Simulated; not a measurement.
# GaBaGeHPrC2F2, PBE +U: a self-consistent calculation at fixed positions

Program: an electronic-structure code (development build), plane waves with its own PAW datasets. The cell is a stack of two films. It was generated, and needn't be a real material.

## Input

Lengths are in Å, energies in eV and positions fractional. Keys for the starting density, mixing and convergence are left out.

```yaml
crystal:
  lattice:
    - [5.941953, -0.00624, 0.001328]
    - [1.356792, 3.804515, -0.018277]
    - [0.001543, -0.033984, 6.887815]
  atoms:
    - { symbol: Ga, position: [0.940793, 0.862775, 0.178633] }
    - { symbol: Ba, position: [0.345034, 0.172183, 0.243431] }
    - { symbol: Ge, position: [0.753974, 0.464905, 0.302449] }
    - { symbol: H, position: [0.156988, 0.78952, 0.354627] }
    - { symbol: Pr, position: [0.238264, 0.061129, 0.792724] }
    - { symbol: C, position: [0.626319, 0.371852, 0.946787] }
    - { symbol: C, position: [0.872785, 0.756022, 0.642103] }
    - { symbol: F, position: [0.819986, 0.769266, 0.890002] }
    - { symbol: F, position: [0.676816, 0.35113, 0.696071] }
kpoints:
  mp_grid: { grid: [3, 5, 3], shift: [0.0, 0.0, 0.0] }
magnetization:
  spin_polarized: true
scf:
  occupations: { method: methfessel_paxton, width: 0.031 }
hamiltonian:
  pseudopotentials: { kind: paw }
  xc: pbe
  hubbard:
    projectors: all-electron-ortho-atomic
    sites: [{ species: Pr, l: f, u: 5.52, j: 0.91 }]
basis:
  ecutwfc: 420
```

## Result

- Free energy: -23085.6606 eV per cell, -2565.0734 eV per atom (its zero depends on the PAW datasets)
- Energy extrapolated to zero smearing: -23085.6605 eV per cell
- Valence electrons: 73
- k-points at the start of the run: 23
- Spin: collinear
- Total spin moment of the cell: about 2.9 μB

Electrons near each atom are the smooth valence density's integral over a sphere (radii in Å: Ga 1.40, Ba 1.40, Ge 1.40, H 0.66, Pr 1.40, C 1.06, F 0.96). The spheres may overlap, only waves up to 11 Å⁻¹ are summed, and the values aren't ionic charges. The spin moments are the program's own, from other spheres that don't overlap.

| Atom | Electrons | Spin moment, μB |
|---|---|---|
| Ga 1 | 12.28 | 0.00 |
| Ba 2 | 7.55 | 0.00 |
| Ge 3 | 12.93 | 0.01 |
| H 4 | 0.68 | 0.00 |
| Pr 5 | 10.50 | 2.76 |
| C 6 | 3.21 | -0.25 |
| C 7 | 3.15 | 0.20 |
| F 8 | 6.65 | -0.01 |
| F 9 | 6.59 | 0.01 |

Eigenvalues of the Hubbard occupation matrices (spin up; spin down):

- Pr 5 4f: 0.00 0.00 0.00 0.00 0.87 0.97 0.98; 0.00 0.00 0.00 0.00 0.00 0.00 0.00

Long-wave Fourier components of the smooth valence density, as its integral over the cell times exp(-iG·r), in electrons:

| h k l | d, Å | Re | Im |
|---|---|---|---|
| 0 0 1 | 6.888 | 7.69 | -6.81 |
| 1 0 0 | 5.599 | 8.15 | 16.7 |
| 1 0 1 | 4.352 | 9.43 | -6.74 |
| 1 0 -1 | 4.337 | -2.49 | 4.77 |
| 0 1 0 | 3.806 | 0.76 | 0.96 |
| 1 1 0 | 3.793 | 0.93 | -3.18 |
| 0 0 2 | 3.444 | -26.6 | 3.68 |
| 0 1 -1 | 3.345 | 4.29 | 0.68 |
| 1 1 -1 | 3.333 | -5.40 | 8.39 |
| 0 1 1 | 3.317 | 10.7 | 9.54 |
| 1 1 1 | 3.312 | 0.28 | 5.32 |
| 1 0 2 | 2.938 | -4.47 | -8.18 |
| 1 0 -2 | 2.929 | -2.22 | 0.82 |
| 2 0 0 | 2.799 | -15.8 | 7.35 |

This state isn't known to be the ground state. An open f shell has many self-consistent states, and a run often ends in a higher one.
